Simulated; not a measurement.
# Se8H3, a composed functional: a self-consistent calculation at fixed positions

Program: an electronic-structure code (development build), plane waves with its own PAW datasets. The cell is a known structure type with other elements put in, at an estimated volume. It was generated, and needn't be a real material.

## Input

Lengths are in Å, energies in eV and positions fractional. Keys for the starting density, mixing and convergence are left out.

```yaml
crystal:
  lattice:
    - [4.138014, 2.389088, 3.292269]
    - [-4.138014, 2.389088, 3.292269]
    - [0.0, -4.778165, 3.292269]
  atoms:
    - { symbol: Se, position: [0.8877, 0.1167, 0.6204] }
    - { symbol: Se, position: [0.6204, 0.8877, 0.1167] }
    - { symbol: Se, position: [0.1167, 0.6204, 0.8877] }
    - { symbol: Se, position: [0.1123, 0.8833, 0.3796] }
    - { symbol: Se, position: [0.3796, 0.1123, 0.8833] }
    - { symbol: Se, position: [0.8833, 0.3796, 0.1123] }
    - { symbol: H, position: [0.5, 0.5, 0.0] }
    - { symbol: H, position: [0.0, 0.5, 0.5] }
    - { symbol: H, position: [0.5, 0.0, 0.5] }
    - { symbol: Se, position: [0.3816, 0.3816, 0.3816] }
    - { symbol: Se, position: [0.6184, 0.6184, 0.6184] }
kpoints:
  mp_grid: { grid: [3, 3, 3], shift: [0.0, 0.0, 0.0] }
magnetization:
  spin_polarized: false
scf:
  occupations: { method: methfessel_paxton, width: 0.0436 }
  lower_state_search: "off"
hamiltonian:
  pseudopotentials: { kind: paw }
  xc: { exchange: { rpw86: 0.61, slater: 0.39 }, correlation: lyp }
basis:
  ecutwfc: 420
```

## Result

- Free energy: -43566.7115 eV per cell, -3960.6101 eV per atom (its zero depends on the PAW datasets)
- Energy extrapolated to zero smearing: -43566.7114 eV per cell
- Valence electrons: 131
- k-points at the start of the run: 6
- Spin: not polarised

Electrons near each atom are the smooth valence density's integral over a sphere (radii in Å: Se 1.40, H 0.66). The spheres may overlap, only waves up to 11 Å⁻¹ are summed, and the values aren't ionic charges.

| Atom | Electrons |
|---|---|
| Se 1 | 14.81 |
| Se 2 | 14.81 |
| Se 3 | 14.81 |
| Se 4 | 14.81 |
| Se 5 | 14.81 |
| Se 6 | 14.81 |
| H 7 | 0.47 |
| H 8 | 0.47 |
| H 9 | 0.47 |
| Se 10 | 14.85 |
| Se 11 | 14.85 |

Long-wave Fourier components of the smooth valence density, as its integral over the cell times exp(-iG·r), in electrons:

| h k l | d, Å | Re | Im |
|---|---|---|---|
| 0 0 1 | 5.801 | 0.31 | 0.00 |
| 0 1 0 | 5.801 | 0.31 | 0.00 |
| 1 0 0 | 5.801 | 0.31 | 0.00 |
| 0 1 -1 | 4.138 | -0.11 | 0.00 |
| 1 0 -1 | 4.138 | -0.11 | 0.00 |
| 1 -1 0 | 4.138 | -0.11 | 0.00 |
| 0 1 1 | 4.067 | -0.65 | 0.00 |
| 1 0 1 | 4.067 | -0.65 | 0.00 |
| 1 1 0 | 4.067 | -0.65 | 0.00 |
| 1 1 -1 | 3.369 | -36.7 | 0.00 |
| 1 -1 1 | 3.369 | -36.7 | 0.00 |
| 1 -1 -1 | 3.369 | -36.7 | 0.00 |
| 1 1 1 | 3.292 | -32.5 | 0.00 |
| 0 0 2 | 2.900 | 10.4 | 0.00 |

This state isn't known to be the ground state.
